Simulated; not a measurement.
# CNH5, r2SCAN: a self-consistent calculation at fixed positions

Program: an electronic-structure code (development build), plane waves with its own PAW datasets. The system is an isolated atom, molecule or cluster in a periodic box.

## Input

Lengths are in Å, energies in eV and positions fractional. Keys for the starting density, mixing and convergence are left out.

```yaml
crystal:
  lattice:
    - [13.866165, 0.0, 0.0]
    - [0.0, 13.482351, 0.0]
    - [0.0, 0.0, 14.60443]
  atoms:
    - { symbol: C, position: [0.48678423, 0.489245818, 0.536356564] }
    - { symbol: "N", position: [0.508891848, 0.559240715, 0.463321233] }
    - { symbol: H, position: [0.478346261, 0.531000614, 0.598321717] }
    - { symbol: H, position: [0.423064538, 0.449354725, 0.519791725] }
    - { symbol: H, position: [0.544413912, 0.435108289, 0.54093105] }
    - { symbol: H, position: [0.576935462, 0.564891711, 0.461291114] }
    - { symbol: H, position: [0.490755391, 0.526909425, 0.401678283] }
kpoints:
  mp_grid: { grid: [1, 1, 1], shift: [0.0, 0.0, 0.0] }
magnetization:
  spin_polarized: false
scf:
  occupations: { method: fermi_dirac }
  lower_state_search: "off"
hamiltonian:
  pseudopotentials: { kind: paw }
  xc: r2scan
basis:
  ecutwfc: 500
```

## Result

- Free energy: -717.0516 eV per cell, -102.4359 eV per atom (its zero depends on the PAW datasets)
- Energy extrapolated to zero smearing: -717.0516 eV per cell
- Valence electrons: 14
- k-points at the start of the run: 1
- Spin: not polarised

Electrons near each atom are the smooth valence density's integral over a sphere (radii in Å: C 1.06, N 1.02, H 0.66). The spheres may overlap, only waves up to 11 Å⁻¹ are summed, and the values aren't ionic charges.

| Atom | Electrons |
|---|---|
| C 1 | 4.78 |
| N 2 | 5.55 |
| H 3 | 0.91 |
| H 4 | 0.92 |
| H 5 | 0.90 |
| H 6 | 1.12 |
| H 7 | 0.95 |

Long-wave Fourier components of the smooth valence density, as its integral over the cell times exp(-iG·r), in electrons:

| h k l | d, Å | Re | Im |
|---|---|---|---|
| 0 0 1 | 14.604 | -13.1 | -0.08 |
| 1 0 0 | 13.866 | -13.4 | -0.03 |
| 0 1 0 | 13.482 | -13.0 | 1.67 |
| 1 0 1 | 10.056 | 12.8 | 0.10 |
| 1 0 -1 | 10.056 | 12.3 | -0.08 |
| 0 1 1 | 9.906 | 12.9 | -1.54 |
| 0 1 -1 | 9.906 | 11.5 | -1.55 |
| 1 1 0 | 9.666 | 12.3 | -1.58 |
| 1 -1 0 | 9.666 | 12.8 | 1.71 |
| 1 1 1 | 8.061 | -12.4 | 1.52 |
| 1 1 -1 | 8.061 | -10.5 | 1.43 |
| 1 -1 1 | 8.061 | -11.5 | -1.65 |
| 1 -1 -1 | 8.061 | -12.4 | -1.49 |
| 0 0 2 | 7.302 | 10.7 | 0.20 |

This state isn't known to be the ground state.
